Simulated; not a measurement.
# Ir2Nb2, PBE with spin-orbit coupling: a self-consistent calculation at fixed positions

Program: an electronic-structure code (development build), plane waves with its own PAW datasets. The cell matches entry 1538113 of the Crystallography Open Database, at 1.036 times its volume per atom.

## Input

Lengths are in Å, energies in eV and positions fractional. Keys for the starting density, mixing and convergence are left out.

```yaml
crystal:
  lattice:
    - [4.078996, 0.0, 0.0]
    - [0.0, 4.078996, 0.0]
    - [0.0, 0.0, 3.906972]
  atoms:
    - { symbol: Ir, position: [0.5, 0.5, 0.0], spin: 1, spin_axis: [0.0, 0.0, 1.0] }
    - { symbol: Ir, position: [0.0, 0.0, 0.0], spin: 1, spin_axis: [0.0, 0.0, 1.0] }
    - { symbol: Nb, position: [0.0, 0.5, 0.5], spin: 1, spin_axis: [0.0, 0.0, 1.0] }
    - { symbol: Nb, position: [0.5, 0.0, 0.5], spin: 1, spin_axis: [0.0, 0.0, 1.0] }
kpoints:
  mp_grid: { grid: [5, 5, 5], shift: [0.0, 0.0, 0.5] }
magnetization:
  noncollinear: true
  spin_orbit: true
scf:
  occupations: { method: fermi_dirac }
hamiltonian:
  pseudopotentials: { kind: paw_fr }
  xc: pbe
basis:
  ecutwfc: 420
```

## Result

- Free energy: -33043.0873 eV per cell, -8260.7718 eV per atom (its zero depends on the PAW datasets)
- Energy extrapolated to zero smearing: -33043.0302 eV per cell
- Valence electrons: 60
- k-points at the start of the run: 18
- Spin: spinor wavefunctions, with every site's spin moment under 0.01 μB

Electrons near each atom are the smooth valence density's integral over a sphere (radii in Å: Ir 1.40, Nb 1.40). The spheres may overlap, only waves up to 11 Å⁻¹ are summed, and the values aren't ionic charges.

| Atom | Electrons |
|---|---|
| Ir 1 | 16.09 |
| Ir 2 | 16.09 |
| Nb 3 | 11.49 |
| Nb 4 | 11.49 |

Long-wave Fourier components of the smooth valence density, as its integral over the cell times exp(-iG·r), in electrons:

| h k l | d, Å | Re | Im |
|---|---|---|---|
| 0 0 1 | 3.907 | 7.19 | 0.00 |
| 1 1 0 | 2.884 | 6.19 | 0.00 |
| 1 -1 0 | 2.884 | 6.19 | 0.00 |
| 1 1 1 | 2.321 | 24.0 | 0.00 |
| 1 1 -1 | 2.321 | 24.0 | 0.00 |
| 1 -1 1 | 2.321 | 24.0 | 0.00 |
| 1 -1 -1 | 2.321 | 24.0 | 0.00 |
| 0 2 0 | 2.039 | 19.3 | 0.00 |
| 2 0 0 | 2.039 | 19.3 | 0.00 |
| 0 0 2 | 1.954 | 17.8 | 0.00 |
| 0 2 1 | 1.808 | 3.25 | 0.00 |
| 0 2 -1 | 1.808 | 3.25 | 0.00 |
| 2 0 1 | 1.808 | 3.25 | 0.00 |
| 2 0 -1 | 1.808 | 3.25 | 0.00 |

This state isn't known to be the ground state.
